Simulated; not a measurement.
# Ru2YbGe2, a composed functional: a self-consistent calculation at fixed positions

Program: an electronic-structure code (development build), plane waves with its own PAW datasets. The cell is a known structure type with other elements put in, then strained and with its atoms displaced. It was generated, and needn't be a real material.

## Input

Lengths are in Å, energies in eV and positions fractional. Keys for the starting density, mixing and convergence are left out.

```yaml
crystal:
  lattice:
    - [-0.003486, 4.231133, -0.017536]
    - [4.190562, -0.003486, 0.010954]
    - [2.080999, 2.133898, -4.848094]
  atoms:
    - { symbol: Ru, position: [0.78426, 0.193627, 0.529322] }
    - { symbol: Ru, position: [0.24437, 0.761329, 0.444571] }
    - { symbol: Yb, position: [0.994311, 0.991033, 0.001461] }
    - { symbol: Ge, position: [0.380738, 0.40846, 0.206843] }
    - { symbol: Ge, position: [0.639481, 0.605824, 0.735427] }
kpoints:
  mp_grid: { grid: [5, 5, 4], shift: [0.0, 0.5, 0.5] }
magnetization:
  spin_polarized: false
scf:
  occupations: { method: cold, width: 0.0329 }
  lower_state_search: "off"
hamiltonian:
  pseudopotentials: { kind: paw }
  xc: { exchange: rpw86, correlation: lyp }
basis:
  ecutwfc: 420
```

## Result

- Free energy: -34343.9869 eV per cell, -6868.7974 eV per atom (its zero depends on the PAW datasets)
- Energy extrapolated to zero smearing: -34343.9870 eV per cell
- Valence electrons: 84
- k-points at the start of the run: 50
- Spin: not polarised

Electrons near each atom are the smooth valence density's integral over a sphere (radii in Å: Ru 1.40, Yb 1.40, Ge 1.40). The spheres may overlap, only waves up to 11 Å⁻¹ are summed, and the values aren't ionic charges.

| Atom | Electrons |
|---|---|
| Ru 1 | 15.43 |
| Ru 2 | 15.47 |
| Yb 3 | 22.13 |
| Ge 4 | 13.64 |
| Ge 5 | 13.75 |

Long-wave Fourier components of the smooth valence density, as its integral over the cell times exp(-iG·r), in electrons:

| h k l | d, Å | Re | Im |
|---|---|---|---|
| 0 0 1 | 4.845 | -2.86 | -1.88 |
| 1 0 1 | 3.889 | -7.55 | -1.46 |
| 1 0 0 | 3.866 | 6.46 | 1.37 |
| 0 1 0 | 3.853 | 5.71 | 2.55 |
| 0 1 1 | 3.839 | 5.72 | -0.78 |
| 1 -1 0 | 2.980 | 17.6 | 3.53 |
| 1 1 1 | 2.975 | 16.8 | 0.21 |
| 1 0 2 | 2.578 | 34.2 | 3.86 |
| 0 1 -1 | 2.565 | 15.9 | -1.48 |
| 1 0 -1 | 2.557 | 28.3 | -2.56 |
| 0 1 2 | 2.552 | 21.5 | 2.82 |
| 1 -1 1 | 2.549 | 32.9 | -1.65 |
| 1 1 2 | 2.538 | 29.7 | 4.45 |
| 1 1 0 | 2.533 | 33.2 | 1.93 |

This state isn't known to be the ground state.
